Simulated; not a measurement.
# NdPd3, r2SCAN: a self-consistent calculation at fixed positions

Program: an electronic-structure code (development build), plane waves with its own PAW datasets. The cell matches entry 1539751 of the Crystallography Open Database, at 1.037 times its volume per atom.

## Input

Lengths are in Å, energies in eV and positions fractional. Keys for the starting density, mixing and convergence are left out.

```yaml
crystal:
  lattice:
    - [4.17475682, 0.0, 0.0]
    - [0.0, 4.17475682, 0.0]
    - [0.0, 0.0, 4.17475682]
  atoms:
    - { symbol: Nd, position: [0.0, 0.0, 0.0], spin: 3.0 }
    - { symbol: Pd, position: [0.0, 0.5, 0.5], spin: 1.0 }
    - { symbol: Pd, position: [0.5, 0.0, 0.5], spin: 1.0 }
    - { symbol: Pd, position: [0.5, 0.5, 0.0], spin: 1.0 }
kpoints:
  mp_grid: { grid: [4, 4, 4], shift: [0.5, 0.5, 0.5] }
magnetization:
  spin_polarized: true
scf:
  occupations: { method: fermi_dirac }
hamiltonian:
  pseudopotentials: { kind: paw }
  xc: r2scan
basis:
  ecutwfc: 500
```

## Result

- Free energy: -28305.7362 eV per cell, -7076.4341 eV per atom (its zero depends on the PAW datasets)
- Energy extrapolated to zero smearing: -28305.6984 eV per cell
- Valence electrons: 68
- k-points at the start of the run: 32 (the crystal's symmetry wasn't imposed)
- Spin: collinear
- Total spin moment of the cell: about 3.2 μB

Electrons near each atom are the smooth valence density's integral over a sphere (radii in Å: Nd 1.40, Pd 1.40). The spheres may overlap, only waves up to 11 Å⁻¹ are summed, and the values aren't ionic charges. The spin moments are the program's own, from other spheres that don't overlap.

| Atom | Electrons | Spin moment, μB |
|---|---|---|
| Nd 1 | 11.64 | 3.06 |
| Pd 2 | 17.33 | 0.00 |
| Pd 3 | 17.33 | 0.00 |
| Pd 4 | 17.33 | 0.00 |

Long-wave Fourier components of the smooth valence density, as its integral over the cell times exp(-iG·r), in electrons:

| h k l | d, Å | Re | Im |
|---|---|---|---|
| 0 0 1 | 4.175 | -5.23 | 0.00 |
| 0 1 0 | 4.175 | -5.23 | 0.00 |
| 1 0 0 | 4.175 | -5.23 | 0.00 |
| 0 1 1 | 2.952 | -5.13 | 0.00 |
| 0 1 -1 | 2.952 | -5.13 | 0.00 |
| 1 0 1 | 2.952 | -5.13 | 0.00 |
| 1 0 -1 | 2.952 | -5.13 | 0.00 |
| 1 1 0 | 2.952 | -5.13 | 0.00 |
| 1 -1 0 | 2.952 | -5.13 | 0.00 |
| 1 1 1 | 2.410 | 33.1 | 0.00 |
| 1 1 -1 | 2.410 | 33.1 | 0.00 |
| 1 -1 1 | 2.410 | 33.1 | 0.00 |
| 1 -1 -1 | 2.410 | 33.1 | 0.00 |
| 0 0 2 | 2.087 | 27.1 | 0.00 |

This state isn't known to be the ground state. An open f shell has many self-consistent states, and a run often ends in a higher one.
